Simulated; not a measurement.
# Ga4Se4, a composed functional: a self-consistent calculation at fixed positions

Program: an electronic-structure code (development build), plane waves with its own PAW datasets. The cell matches entry 1540926 of the Crystallography Open Database, at 0.973 times its volume per atom.

## Input

Lengths are in Å, energies in eV and positions fractional. Keys for the starting density, mixing and convergence are left out.

```yaml
crystal:
  lattice:
    - [3.70878986, 0.0, 0.0]
    - [-1.85439493, 3.21190318, 0.0]
    - [0.0, 0.0, 15.77350408]
  atoms:
    - { symbol: Ga, position: [0.0, 0.0, 0.075] }
    - { symbol: Ga, position: [0.0, 0.0, 0.925] }
    - { symbol: Se, position: [0.3333, 0.6667, 0.65] }
    - { symbol: Se, position: [0.3334, 0.6667, 0.35] }
    - { symbol: Se, position: [0.6667, 0.3333, 0.15] }
    - { symbol: Se, position: [0.6666, 0.3333, 0.85] }
    - { symbol: Ga, position: [0.6667, 0.3333, 0.575] }
    - { symbol: Ga, position: [0.6666, 0.3333, 0.425] }
kpoints:
  mp_grid: { grid: [6, 6, 2], shift: [0.0, 0.0, 0.0] }
magnetization:
  spin_polarized: false
scf:
  occupations: { method: gaussian, width: 0.0154 }
  lower_state_search: "off"
hamiltonian:
  pseudopotentials: { kind: paw }
  xc:
    exchange: { pbe: { weight: 1.0, kappa: 1.099, mu: 0.256 } }
    correlation: pbe
basis:
  ecutwfc: 420
```

## Result

- Free energy: -37184.4281 eV per cell, -4648.0535 eV per atom (its zero depends on the PAW datasets)
- Energy extrapolated to zero smearing: -37184.4281 eV per cell
- Valence electrons: 116
- k-points at the start of the run: 26
- Spin: not polarised

Electrons near each atom are the smooth valence density's integral over a sphere (radii in Å: Ga 1.40, Se 1.40). The spheres may overlap, only waves up to 11 Å⁻¹ are summed, and the values aren't ionic charges.

| Atom | Electrons |
|---|---|
| Ga 1 | 12.25 |
| Ga 2 | 12.25 |
| Se 3 | 15.17 |
| Se 4 | 15.17 |
| Se 5 | 15.16 |
| Se 6 | 15.16 |
| Ga 7 | 12.24 |
| Ga 8 | 12.24 |

Long-wave Fourier components of the smooth valence density, as its integral over the cell times exp(-iG·r), in electrons:

| h k l | d, Å | Re | Im |
|---|---|---|---|
| 0 0 2 | 7.887 | 9.97 | 0.00 |
| 0 0 4 | 3.943 | -53.3 | 0.00 |
| 1 0 0 | 3.212 | -13.4 | 16.4 |
| 1 -1 0 | 3.212 | -13.4 | -16.4 |
| 0 1 0 | 3.212 | -13.4 | -16.4 |
| 1 0 1 | 3.147 | 25.0 | 8.62 |
| 1 0 -1 | 3.147 | 25.0 | 8.61 |
| 1 -1 1 | 3.147 | 25.0 | -8.62 |
| 1 -1 -1 | 3.147 | 25.0 | -8.61 |
| 0 1 1 | 3.147 | 25.0 | -8.61 |
| 0 1 -1 | 3.147 | 25.0 | -8.61 |
| 1 0 2 | 2.975 | 12.0 | 9.26 |
| 1 0 -2 | 2.975 | 12.0 | 9.28 |
| 1 -1 2 | 2.975 | 12.0 | -9.26 |

This state isn't known to be the ground state.
